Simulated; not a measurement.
# Cl4Al2, a composed functional: a self-consistent calculation at fixed positions

Program: an electronic-structure code (development build), plane waves with its own PAW datasets. The cell is a known structure type with other elements put in, at an estimated volume. It was generated, and needn't be a real material.

## Input

Lengths are in Å, energies in eV and positions fractional. Keys for the starting density, mixing and convergence are left out.

```yaml
crystal:
  lattice:
    - [0.0, 0.0, 5.482942]
    - [5.543782, 0.0, 0.0]
    - [2.771891, 5.143602, -2.741471]
  atoms:
    - { symbol: Cl, position: [0.11171, 0.09529, 0.22342] }
    - { symbol: Cl, position: [0.88829, 0.90471, 0.77658] }
    - { symbol: Cl, position: [0.38829, 0.31871, 0.77658] }
    - { symbol: Cl, position: [0.61171, 0.68129, 0.22342] }
    - { symbol: Al, position: [0.25, 0.0, 0.0] }
    - { symbol: Al, position: [0.75, 0.0, 0.0] }
kpoints:
  mp_grid: { grid: [2, 2, 2], shift: [0, 0, 0] }
magnetization:
  spin_polarized: false
scf:
  occupations: { method: fermi_dirac }
hamiltonian:
  pseudopotentials: { kind: paw }
  xc:
    exchange: pbe
    correlation: pbe
    exx: [{ coeff: 0.191, omega: 0.564 }, { coeff: 0.083 }]
basis:
  ecutwfc: 420
```

## Result

The hybrid ran on the mesh above. Its free energy and density were then corrected to a 4×4×4 mesh, by adding the change that a PBE run showed between the two meshes.

- Free energy: -5396.6792 eV per cell, -899.4465 eV per atom (its zero depends on the PAW datasets)
- Valence electrons: 34
- k-points at the start of the run: 5
- Spin: not polarised

Electrons near each atom are the smooth valence density's integral over a sphere (radii in Å: Cl 1.28, Al 1.40). The spheres may overlap, only waves up to 11 Å⁻¹ are summed, and the values aren't ionic charges.

| Atom | Electrons |
|---|---|
| Cl 1 | 6.39 |
| Cl 2 | 6.39 |
| Cl 3 | 6.39 |
| Cl 4 | 6.39 |
| Al 5 | 3.07 |
| Al 6 | 3.07 |

Long-wave Fourier components of the smooth valence density, as its integral over the cell times exp(-iG·r), in electrons:

| h k l | d, Å | Re | Im |
|---|---|---|---|
| 0 0 1 | 5.144 | 6.88 | 0.00 |
| 0 1 0 | 4.880 | 7.35 | 0.00 |
| 0 1 1 | 4.880 | 7.35 | 0.00 |
| 1 1 1 | 3.107 | -13.7 | 0.00 |
| 1 1 -1 | 3.107 | 13.7 | 0.00 |
| 1 -1 0 | 3.107 | 13.7 | 0.00 |
| 1 -1 -2 | 3.107 | -13.7 | 0.00 |
| 0 1 2 | 2.916 | -1.05 | 0.00 |
| 0 1 -1 | 2.916 | -1.05 | 0.00 |
| 0 2 1 | 2.772 | -9.75 | 0.00 |
| 2 0 -1 | 2.741 | 11.8 | 0.00 |
| 0 0 2 | 2.572 | -9.70 | 0.00 |
| 0 2 0 | 2.440 | -1.26 | 0.00 |
| 0 2 2 | 2.440 | -1.26 | 0.00 |

This state isn't known to be the ground state.
